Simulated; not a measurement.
# NiCr2Cl4, PBEsol: a self-consistent calculation at fixed positions

Program: an electronic-structure code (development build), plane waves with its own PAW datasets. The cell is a known structure type with other elements put in, at an estimated volume. It was generated, and needn't be a real material.

## Input

Lengths are in Å, energies in eV and positions fractional. Keys for the starting density, mixing and convergence are left out.

```yaml
crystal:
  lattice:
    - [0.0, 3.644731, 0.0]
    - [6.330322, 0.0, 0.0]
    - [-3.056384, 1.822365, -5.935007]
  atoms:
    - { symbol: Ni, position: [0.5, 0.5, 0.0] }
    - { symbol: Cr, position: [0.242, 0.7673, 0.516] }
    - { symbol: Cr, position: [0.758, 0.2327, 0.484] }
    - { symbol: Cl, position: [0.87, 0.478, 0.26] }
    - { symbol: Cl, position: [0.13, 0.522, 0.74] }
    - { symbol: Cl, position: [0.381, 0.942, 0.238] }
    - { symbol: Cl, position: [0.619, 0.058, 0.762] }
kpoints:
  mp_grid: { grid: [5, 3, 3], shift: [0.5, 0.5, 0.0] }
magnetization:
  spin_polarized: false
scf:
  occupations: { method: fermi_dirac }
  lower_state_search: "off"
hamiltonian:
  pseudopotentials: { kind: paw }
  xc: pbesol
basis:
  ecutwfc: 420
```

## Result

- Free energy: -16745.3470 eV per cell, -2392.1924 eV per atom (its zero depends on the PAW datasets)
- Energy extrapolated to zero smearing: -16745.0951 eV per cell
- Valence electrons: 74
- k-points at the start of the run: 23
- Spin: not polarised

Electrons near each atom are the smooth valence density's integral over a sphere (radii in Å: Ni 1.38, Cr 1.40, Cl 1.28). The spheres may overlap, only waves up to 11 Å⁻¹ are summed, and the values aren't ionic charges.

| Atom | Electrons |
|---|---|
| Ni 1 | 17.27 |
| Cr 2 | 12.95 |
| Cr 3 | 12.95 |
| Cl 4 | 6.20 |
| Cl 5 | 6.20 |
| Cl 6 | 6.19 |
| Cl 7 | 6.19 |

Long-wave Fourier components of the smooth valence density, as its integral over the cell times exp(-iG·r), in electrons:

| h k l | d, Å | Re | Im |
|---|---|---|---|
| 0 0 1 | 5.935 | -7.86 | 0.00 |
| 0 1 0 | 5.628 | -14.4 | 0.00 |
| 0 1 -1 | 5.543 | -17.6 | 0.00 |
| 1 0 0 | 3.484 | -13.9 | 0.00 |
| 1 0 1 | 3.484 | -13.9 | 0.00 |
| 0 1 1 | 3.383 | -15.7 | 0.00 |
| 0 1 -2 | 3.328 | -16.1 | 0.00 |
| 0 2 -1 | 3.165 | 26.2 | 0.00 |
| 1 1 0 | 3.159 | 25.7 | 0.00 |
| 1 -1 1 | 3.159 | 25.7 | 0.00 |
| 0 0 2 | 2.967 | 18.3 | 0.00 |
| 0 2 0 | 2.814 | 6.39 | 0.00 |
| 1 1 1 | 2.799 | -15.0 | 0.00 |
| 1 -1 0 | 2.799 | -15.0 | 0.00 |

This state isn't known to be the ground state.
